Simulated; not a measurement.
# F6In2, PBE: a self-consistent calculation at fixed positions

Program: an electronic-structure code (development build), plane waves with its own PAW datasets. The cell is strained, with displaced atoms. It was generated, and needn't be a real material.

## Input

Lengths are in Å, energies in eV and positions fractional. Keys for the starting density, mixing and convergence are left out.

```yaml
crystal:
  lattice:
    - [1.397365, -4.360332, -0.004087]
    - [-0.02022, 2.392771, -3.89598]
    - [6.080488, 4.341135, 0.031262]
  atoms:
    - { symbol: F, position: [0.839565, 0.739958, 0.747563] }
    - { symbol: F, position: [0.248921, 0.316933, 0.762821] }
    - { symbol: F, position: [0.645417, 0.174304, 0.734591] }
    - { symbol: F, position: [0.122541, 0.233067, 0.246146] }
    - { symbol: F, position: [0.744025, 0.661534, 0.240319] }
    - { symbol: F, position: [0.328477, 0.824245, 0.250016] }
    - { symbol: In, position: [0.990868, 0.016758, 0.000471] }
    - { symbol: In, position: [0.485116, 0.501016, 0.48618] }
kpoints:
  mp_grid: { grid: [5, 5, 3], shift: [0.0, 0.5, 0.0] }
magnetization:
  spin_polarized: false
scf:
  occupations: { method: fermi_dirac, width: 0.0737 }
  lower_state_search: "off"
hamiltonian:
  pseudopotentials: { kind: paw }
  xc: pbe
basis:
  ecutwfc: 420
```

## Result

- Free energy: -16043.7306 eV per cell, -2005.4663 eV per atom (its zero depends on the PAW datasets)
- Energy extrapolated to zero smearing: -16043.7241 eV per cell
- Valence electrons: 68
- k-points at the start of the run: 38
- Spin: not polarised

Electrons near each atom are the smooth valence density's integral over a sphere (radii in Å: F 0.96, In 1.40). The spheres may overlap, only waves up to 11 Å⁻¹ are summed, and the values aren't ionic charges.

| Atom | Electrons |
|---|---|
| F 1 | 6.64 |
| F 2 | 6.66 |
| F 3 | 6.65 |
| F 4 | 6.69 |
| F 5 | 6.68 |
| F 6 | 6.68 |
| In 7 | 11.14 |
| In 8 | 11.12 |

Long-wave Fourier components of the smooth valence density, as its integral over the cell times exp(-iG·r), in electrons:

| h k l | d, Å | Re | Im |
|---|---|---|---|
| 0 0 1 | 7.005 | 0.41 | -1.01 |
| 0 1 0 | 3.901 | 0.04 | -1.19 |
| 1 0 0 | 3.896 | 0.85 | 0.05 |
| 1 -1 -1 | 3.888 | -1.91 | 0.99 |
| 1 0 -1 | 3.717 | 25.0 | 1.44 |
| 1 -1 0 | 3.714 | 25.4 | 1.17 |
| 0 1 1 | 3.695 | 25.7 | -0.35 |
| 0 0 2 | 3.502 | -19.2 | -0.01 |
| 0 1 -1 | 3.179 | 6.09 | -1.16 |
| 1 0 1 | 3.160 | 8.87 | -0.45 |
| 1 -1 -2 | 3.153 | 8.43 | 0.77 |
| 1 -1 1 | 2.892 | 4.12 | 0.60 |
| 1 0 -2 | 2.891 | -3.13 | 0.40 |
| 0 1 2 | 2.868 | 0.29 | -2.34 |

This state isn't known to be the ground state.
